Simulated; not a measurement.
# As2CaCo2, PBEsol: a self-consistent calculation at fixed positions

Program: an electronic-structure code (development build), plane waves with its own PAW datasets. The cell is a known structure type with other elements put in, then strained and with its atoms displaced. It was generated, and needn't be a real material.

## Input

Lengths are in Å, energies in eV and positions fractional. Keys for the starting density, mixing and convergence are left out.

```yaml
crystal:
  lattice:
    - [4.09496, 0.03069, -0.021038]
    - [-2.020902, 3.524029, 0.016219]
    - [-0.035434, 0.011085, 6.927656]
  atoms:
    - { symbol: As, position: [0.417495, 0.783544, 0.213284] }
    - { symbol: As, position: [0.606849, 0.271959, 0.750731] }
    - { symbol: Ca, position: [0.161284, 0.089333, 0.008653] }
    - { symbol: Co, position: [0.304458, 0.642062, 0.609501] }
    - { symbol: Co, position: [0.714881, 0.367417, 0.397218] }
kpoints:
  mp_grid: { grid: [5, 5, 3], shift: [0.0, 0.0, 0.5] }
magnetization:
  spin_polarized: false
scf:
  occupations: { method: fermi_dirac }
  lower_state_search: "off"
hamiltonian:
  pseudopotentials: { kind: paw }
  xc: pbesol
basis:
  ecutwfc: 420
```

## Result

- Free energy: -21604.5424 eV per cell, -4320.9085 eV per atom (its zero depends on the PAW datasets)
- Energy extrapolated to zero smearing: -21604.4136 eV per cell
- Valence electrons: 74
- k-points at the start of the run: 38
- Spin: not polarised

Electrons near each atom are the smooth valence density's integral over a sphere (radii in Å: As 1.40, Ca 1.40, Co 1.39). The spheres may overlap, only waves up to 11 Å⁻¹ are summed, and the values aren't ionic charges.

| Atom | Electrons |
|---|---|
| As 1 | 14.10 |
| As 2 | 14.18 |
| Ca 3 | 8.81 |
| Co 4 | 16.33 |
| Co 5 | 16.32 |

Long-wave Fourier components of the smooth valence density, as its integral over the cell times exp(-iG·r), in electrons:

| h k l | d, Å | Re | Im |
|---|---|---|---|
| 0 0 1 | 6.927 | -13.2 | 0.41 |
| 1 0 0 | 3.567 | -22.6 | -3.66 |
| 0 1 0 | 3.539 | -11.3 | -3.05 |
| 1 -1 0 | 3.521 | -22.1 | -3.62 |
| 0 0 2 | 3.464 | -8.24 | -5.75 |
| 1 0 -1 | 3.181 | 2.96 | -6.27 |
| 1 0 1 | 3.162 | 10.1 | -7.42 |
| 0 1 1 | 3.156 | 26.4 | -4.73 |
| 1 -1 -1 | 3.152 | 11.7 | -2.26 |
| 0 1 -1 | 3.147 | 10.7 | 2.78 |
| 1 -1 1 | 3.126 | 17.6 | 0.45 |
| 1 0 -2 | 2.494 | 38.1 | -8.85 |
| 1 -1 -2 | 2.482 | -10.1 | -2.69 |
| 0 1 2 | 2.479 | 20.4 | -3.68 |

This state isn't known to be the ground state.
